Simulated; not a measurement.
# Zr4Ir4, PBE: a self-consistent calculation at fixed positions

Program: an electronic-structure code (development build), plane waves with its own PAW datasets. The cell is a known structure type with other elements put in, at an estimated volume. It was generated, and needn't be a real material.

## Input

Lengths are in Å, energies in eV and positions fractional. Keys for the starting density, mixing and convergence are left out.

```yaml
crystal:
  lattice:
    - [6.623128, 0.0, 0.0]
    - [0.0, 4.405429, 0.0]
    - [0.0, 0.0, 5.374424]
  atoms:
    - { symbol: Zr, position: [0.18, 0.25, 0.12] }
    - { symbol: Zr, position: [0.32, 0.75, 0.62] }
    - { symbol: Zr, position: [0.68, 0.25, 0.38] }
    - { symbol: Zr, position: [0.82, 0.75, 0.88] }
    - { symbol: Ir, position: [0.032, 0.25, 0.61] }
    - { symbol: Ir, position: [0.468, 0.75, 0.11] }
    - { symbol: Ir, position: [0.532, 0.25, 0.89] }
    - { symbol: Ir, position: [0.968, 0.75, 0.39] }
kpoints:
  mp_grid: { grid: [3, 4, 4], shift: [0.5, 0.0, 0.0] }
magnetization:
  spin_polarized: false
scf:
  occupations: { method: fermi_dirac, width: 0.0294 }
  lower_state_search: "off"
hamiltonian:
  pseudopotentials: { kind: paw }
  xc: pbe
basis:
  ecutwfc: 420
```

## Result

- Free energy: -64481.8766 eV per cell, -8060.2346 eV per atom (its zero depends on the PAW datasets)
- Energy extrapolated to zero smearing: -64481.8675 eV per cell
- Valence electrons: 116
- k-points at the start of the run: 18
- Spin: not polarised

Electrons near each atom are the smooth valence density's integral over a sphere (radii in Å: Zr 1.40, Ir 1.40). The spheres may overlap, only waves up to 11 Å⁻¹ are summed, and the values aren't ionic charges.

| Atom | Electrons |
|---|---|
| Zr 1 | 10.04 |
| Zr 2 | 10.04 |
| Zr 3 | 10.04 |
| Zr 4 | 10.04 |
| Ir 5 | 16.23 |
| Ir 6 | 16.23 |
| Ir 7 | 16.23 |
| Ir 8 | 16.23 |

Long-wave Fourier components of the smooth valence density, as the integral over the cell of the density times exp(-iG·r), in electrons:

| h k l | d, Å | Re | Im |
|---|---|---|---|
| 1 0 1 | 4.173 | -28.6 | 0.00 |
| 1 0 -1 | 4.173 | -28.6 | 0.00 |
| 0 1 1 | 3.407 | 10.0 | 0.00 |
| 0 1 -1 | 3.407 | -10.0 | 0.00 |
| 2 0 0 | 3.312 | 23.3 | 0.00 |
| 1 1 1 | 3.030 | -9.57 | 0.00 |
| 1 1 -1 | 3.030 | -9.57 | 0.00 |
| 1 -1 1 | 3.030 | 9.57 | 0.00 |
| 1 -1 -1 | 3.030 | 9.57 | 0.00 |
| 2 0 1 | 2.819 | -2.19 | 0.00 |
| 2 0 -1 | 2.819 | 2.19 | 0.00 |
| 0 0 2 | 2.687 | 7.88 | 0.00 |
| 2 1 0 | 2.647 | -28.9 | 0.00 |
| 2 -1 0 | 2.647 | 28.9 | 0.00 |

This state isn't known to be the ground state.
